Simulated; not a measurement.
# Pb3CeRe, r2SCAN: a self-consistent calculation at fixed positions

Program: an electronic-structure code (development build), plane waves with its own PAW datasets. The cell is a crystal's, with a point defect. It was generated, and needn't be a real material.

## Input

Lengths are in Å, energies in eV and positions fractional. Keys for the starting density, mixing and convergence are left out.

```yaml
crystal:
  lattice:
    - [4.993378, 0.042086, 0.033151]
    - [0.042086, 4.890425, -0.027714]
    - [0.033151, -0.027714, 4.960037]
  atoms:
    - { symbol: Pb, position: [0.997932, 0.496585, 0.495378] }
    - { symbol: Pb, position: [0.504029, 0.997259, 0.501238] }
    - { symbol: Pb, position: [0.503567, 0.499351, 0.001754] }
    - { symbol: Ce, position: [0.006912, 0.002463, 0.991323] }
    - { symbol: Re, position: [0.529914, 0.455419, 0.527434] }
kpoints:
  mp_grid: { grid: [4, 4, 4], shift: [0.0, 0.0, 0.0] }
magnetization:
  spin_polarized: false
scf:
  occupations: { method: tetrahedron }
  lower_state_search: standard
hamiltonian:
  pseudopotentials: { kind: paw }
  xc: r2scan
basis:
  ecutwfc: 500
```

## Result

- Free energy: -53227.4628 eV per cell, -10645.4926 eV per atom (its zero depends on the PAW datasets)
- Valence electrons: 69
- k-points at the start of the run: 36
- Spin: not polarised

Electrons near each atom are the smooth valence density's integral over a sphere (radii in Å: Pb 1.40, Ce 1.40, Re 1.40). The spheres may overlap, only waves up to 11 Å⁻¹ are summed, and the values aren't ionic charges.

| Atom | Electrons |
|---|---|
| Pb 1 | 12.45 |
| Pb 2 | 12.56 |
| Pb 3 | 12.45 |
| Ce 4 | 9.31 |
| Re 5 | 14.63 |

Long-wave Fourier components of the smooth valence density, as its integral over the cell times exp(-iG·r), in electrons:

| h k l | d, Å | Re | Im |
|---|---|---|---|
| 1 0 0 | 4.992 | -14.6 | 2.56 |
| 0 0 1 | 4.960 | -14.6 | 2.17 |
| 0 1 0 | 4.890 | -14.3 | -3.54 |
| 1 0 1 | 3.542 | 6.16 | -3.75 |
| 1 1 0 | 3.524 | 6.75 | 0.17 |
| 0 1 -1 | 3.502 | 5.69 | 3.41 |
| 1 0 -1 | 3.495 | 6.67 | -0.63 |
| 1 -1 0 | 3.464 | 5.53 | -4.27 |
| 0 1 1 | 3.462 | 6.56 | 1.67 |
| 1 1 1 | 2.874 | 17.7 | 0.77 |
| 1 1 -1 | 2.871 | 17.9 | -2.61 |
| 1 -1 1 | 2.863 | 19.1 | 4.48 |
| 1 -1 -1 | 2.817 | 17.5 | 1.37 |
| 2 0 0 | 2.496 | 27.4 | -3.17 |

This state isn't known to be the ground state.
